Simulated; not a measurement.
# Cr3Gd3Pt3, r2SCAN: a self-consistent calculation at fixed positions

Program: an electronic-structure code (development build), plane waves with its own PAW datasets. The cell is a known structure type with other elements put in, at an estimated volume. It was generated, and needn't be a real material.

## Input

Lengths are in Å, energies in eV and positions fractional. Keys for the starting density, mixing and convergence are left out.

```yaml
crystal:
  lattice:
    - [7.29991675, 0.0, 0.0]
    - [-3.64995787, 6.32191522, 0.0]
    - [0.0, 0.0, 4.04581563]
  atoms:
    - { symbol: Cr, position: [0.7553, 0.0, 0.5] }
    - { symbol: Cr, position: [0.2447, 0.2447, 0.5] }
    - { symbol: Cr, position: [0.0, 0.7553, 0.5] }
    - { symbol: Gd, position: [0.41136, 0.0, 0.0] }
    - { symbol: Gd, position: [0.58864, 0.58864, 0.0] }
    - { symbol: Gd, position: [0.0, 0.41136, 0.0] }
    - { symbol: Pt, position: [0.0, 0.0, 0.0] }
    - { symbol: Pt, position: [0.3333, 0.6667, 0.5] }
    - { symbol: Pt, position: [0.6667, 0.3333, 0.5] }
kpoints:
  mp_grid: { grid: [3, 3, 5], shift: [0.0, 0.0, 0.5] }
magnetization:
  spin_polarized: true
scf:
  occupations: { method: fermi_dirac }
hamiltonian:
  pseudopotentials: { kind: paw }
  xc: r2scan
basis:
  ecutwfc: 500
```

## Result

- Free energy: -75803.1173 eV per cell, -8422.5686 eV per atom (its zero depends on the PAW datasets)
- Energy extrapolated to zero smearing: -75803.0129 eV per cell
- Valence electrons: 150
- k-points at the start of the run: 23 (the crystal's symmetry wasn't imposed)
- Spin: collinear
- Total spin moment of the cell: about 17.6 μB

Electrons near each atom are the smooth valence density's integral over a sphere (radii in Å: Cr 1.40, Gd 1.40, Pt 1.40). The spheres may overlap, only waves up to 11 Å⁻¹ are summed, and the values aren't ionic charges. The spin moments are the program's own, from other spheres that don't overlap.

| Atom | Electrons | Spin moment, μB |
|---|---|---|
| Cr 1 | 13.11 | -3.64 |
| Cr 2 | 13.11 | -3.64 |
| Cr 3 | 13.12 | 3.63 |
| Gd 4 | 15.71 | 7.06 |
| Gd 5 | 15.71 | 7.06 |
| Gd 6 | 15.71 | 7.11 |
| Pt 7 | 17.15 | -0.08 |
| Pt 8 | 17.11 | -0.06 |
| Pt 9 | 17.12 | -0.06 |

Long-wave Fourier components of the smooth valence density, as its integral over the cell times exp(-iG·r), in electrons:

| h k l | d, Å | Re | Im |
|---|---|---|---|
| 0 1 0 | 6.322 | 2.68 | -0.01 |
| 1 0 0 | 6.322 | 2.65 | 0.00 |
| 1 -1 0 | 6.322 | 2.66 | 0.01 |
| 0 0 1 | 4.046 | -8.25 | 0.00 |
| 1 1 0 | 3.650 | 13.3 | -3.22 |
| 1 -2 0 | 3.650 | 13.4 | -3.23 |
| 2 -1 0 | 3.650 | 13.3 | 3.23 |
| 0 1 1 | 3.408 | 5.51 | -0.03 |
| 0 1 -1 | 3.408 | 5.51 | -0.03 |
| 1 0 1 | 3.408 | 5.49 | 0.00 |
| 1 0 -1 | 3.408 | 5.49 | 0.00 |
| 1 -1 1 | 3.408 | 5.53 | 0.03 |
| 1 -1 -1 | 3.408 | 5.53 | 0.03 |
| 0 2 0 | 3.161 | 10.8 | 0.02 |

A later search on this cell and these settings reached a state 4.7 meV per atom lower, so the state above isn't the ground state.
